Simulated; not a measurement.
# Rh6CaAs4, PBE: a self-consistent calculation at fixed positions

Program: an electronic-structure code (development build), plane waves with its own PAW datasets. The cell is strained, with displaced atoms. It was generated, and needn't be a real material.

## Input

Lengths are in Å, energies in eV and positions fractional. Keys for the starting density, mixing and convergence are left out.

```yaml
crystal:
  lattice:
    - [6.99961, -0.067952, -0.068399]
    - [-3.558653, 6.122959, 0.008716]
    - [-0.035667, -0.015344, 3.701692]
  atoms:
    - { symbol: Rh, position: [0.54916, 0.475536, 0.016708] }
    - { symbol: Rh, position: [0.932987, 0.466043, 0.981961] }
    - { symbol: Rh, position: [0.529138, 0.067785, 0.01419] }
    - { symbol: Ca, position: [0.000108, 0.003939, 0.008693] }
    - { symbol: As, position: [0.824021, 0.201258, 0.482241] }
    - { symbol: As, position: [0.369027, 0.181335, 0.502828] }
    - { symbol: As, position: [0.818812, 0.624242, 0.511481] }
    - { symbol: As, position: [0.326562, 0.659862, 0.002832] }
    - { symbol: Rh, position: [0.199514, 0.801649, 0.456913] }
    - { symbol: Rh, position: [0.603748, 0.79323, 0.499805] }
    - { symbol: Rh, position: [0.209228, 0.405634, 0.532812] }
kpoints:
  mp_grid: { grid: [3, 3, 5], shift: [0.0, 0.5, 0.0] }
magnetization:
  spin_polarized: false
scf:
  occupations: { method: fermi_dirac }
  lower_state_search: "off"
hamiltonian:
  pseudopotentials: { kind: paw }
  xc: pbe
basis:
  ecutwfc: 420
```

## Result

- Free energy: -59664.2748 eV per cell, -5424.0250 eV per atom (its zero depends on the PAW datasets)
- Energy extrapolated to zero smearing: -59664.1987 eV per cell
- Valence electrons: 172
- k-points at the start of the run: 23
- Spin: not polarised

Electrons near each atom are the smooth valence density's integral over a sphere (radii in Å: Rh 1.40, Ca 1.40, As 1.40). The spheres may overlap, only waves up to 11 Å⁻¹ are summed, and the values aren't ionic charges.

| Atom | Electrons |
|---|---|
| Rh 1 | 16.61 |
| Rh 2 | 16.73 |
| Rh 3 | 16.57 |
| Ca 4 | 8.69 |
| As 5 | 14.66 |
| As 6 | 14.67 |
| As 7 | 14.81 |
| As 8 | 15.02 |
| Rh 9 | 16.79 |
| Rh 10 | 16.65 |
| Rh 11 | 16.81 |

Long-wave Fourier components of the smooth valence density, as its integral over the cell times exp(-iG·r), in electrons:

| h k l | d, Å | Re | Im |
|---|---|---|---|
| 1 -1 0 | 6.119 | -15.6 | 1.90 |
| 0 1 0 | 6.088 | -18.1 | 4.24 |
| 1 0 0 | 6.017 | -14.1 | -3.80 |
| 0 0 1 | 3.701 | -15.4 | -2.62 |
| 1 -2 0 | 3.541 | -6.20 | -3.39 |
| 2 -1 0 | 3.499 | -6.97 | 1.74 |
| 1 1 0 | 3.482 | -6.86 | -2.89 |
| 1 -1 -1 | 3.185 | -7.76 | -5.80 |
| 1 0 -1 | 3.182 | -9.32 | 1.49 |
| 0 1 -1 | 3.175 | -11.5 | 1.91 |
| 0 1 1 | 3.151 | -6.39 | -7.85 |
| 1 -1 1 | 3.149 | -13.0 | -0.23 |
| 1 0 1 | 3.123 | -9.75 | 6.09 |
| 2 -2 0 | 3.059 | -1.28 | -6.67 |

This state isn't known to be the ground state.
